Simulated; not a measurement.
# O8Al4Ca2, r2SCAN: a self-consistent calculation at fixed positions

Program: an electronic-structure code (development build), plane waves with its own PAW datasets. The cell is strained, with displaced atoms. It was generated, and needn't be a real material.

## Input

Lengths are in Å, energies in eV and positions fractional. Keys for the starting density, mixing and convergence are left out.

```yaml
crystal:
  lattice:
    - [5.635576, -0.010831, 0.018747]
    - [-0.007335, 3.821668, 0.002849]
    - [-1.386404, 0.007946, 6.977191]
  atoms:
    - { symbol: O, position: [0.628202, 0.258806, 0.07673] }
    - { symbol: O, position: [0.38119, 0.758031, 0.907001] }
    - { symbol: O, position: [0.109949, 0.269028, 0.07905] }
    - { symbol: O, position: [0.875923, 0.741909, 0.935457] }
    - { symbol: Al, position: [0.348357, 0.222327, 0.887059] }
    - { symbol: Al, position: [0.68352, 0.760078, 0.109027] }
    - { symbol: Ca, position: [0.719259, 0.231355, 0.405168] }
    - { symbol: Ca, position: [0.254127, 0.73677, 0.603693] }
    - { symbol: O, position: [0.559073, 0.213658, 0.699038] }
    - { symbol: O, position: [0.464193, 0.728555, 0.287889] }
    - { symbol: O, position: [0.024988, 0.250622, 0.698337] }
    - { symbol: O, position: [0.928417, 0.753491, 0.29369] }
    - { symbol: Al, position: [0.827104, 0.256763, 0.864642] }
    - { symbol: Al, position: [0.16312, 0.76345, 0.133643] }
kpoints:
  mp_grid: { grid: [3, 5, 3], shift: [0.5, 0.0, 0.5] }
magnetization:
  spin_polarized: false
scf:
  occupations: { method: gaussian, width: 0.0218 }
  lower_state_search: "off"
hamiltonian:
  pseudopotentials: { kind: paw }
  xc: r2scan
basis:
  ecutwfc: 500
```

## Result

- Free energy: -10377.0692 eV per cell, -741.2192 eV per atom (its zero depends on the PAW datasets)
- Energy extrapolated to zero smearing: -10377.0692 eV per cell
- Valence electrons: 80
- k-points at the start of the run: 23
- Spin: not polarised

Electrons near each atom are the smooth valence density's integral over a sphere (radii in Å: O 0.95, Al 1.40, Ca 1.40). The spheres may overlap, only waves up to 11 Å⁻¹ are summed, and the values aren't ionic charges.

| Atom | Electrons |
|---|---|
| O 1 | 5.94 |
| O 2 | 5.92 |
| O 3 | 5.85 |
| O 4 | 5.95 |
| Al 5 | 3.62 |
| Al 6 | 4.45 |
| Ca 7 | 8.58 |
| Ca 8 | 8.59 |
| O 9 | 5.85 |
| O 10 | 5.81 |
| O 11 | 5.82 |
| O 12 | 5.89 |
| Al 13 | 4.12 |
| Al 14 | 3.49 |

Long-wave Fourier components of the smooth valence density, as its integral over the cell times exp(-iG·r), in electrons:

| h k l | d, Å | Re | Im |
|---|---|---|---|
| 0 0 1 | 6.982 | 5.80 | 0.22 |
| 1 0 0 | 5.531 | -1.50 | 3.14 |
| 1 0 -1 | 4.807 | -7.56 | -0.12 |
| 1 0 1 | 3.980 | 9.99 | 0.41 |
| 0 1 0 | 3.822 | 0.19 | 0.17 |
| 0 0 2 | 3.491 | -1.89 | -1.39 |
| 0 1 1 | 3.354 | 3.10 | 2.07 |
| 0 1 -1 | 3.350 | -5.15 | -0.54 |
| 1 0 -2 | 3.246 | 11.3 | 2.64 |
| 1 -1 0 | 3.149 | -12.9 | 1.52 |
| 1 1 0 | 3.139 | 10.6 | 1.45 |
| 1 -1 -1 | 2.997 | 9.76 | 3.56 |
| 1 1 -1 | 2.986 | -10.8 | -2.84 |
| 2 0 0 | 2.766 | 4.39 | -0.54 |

This state isn't known to be the ground state.
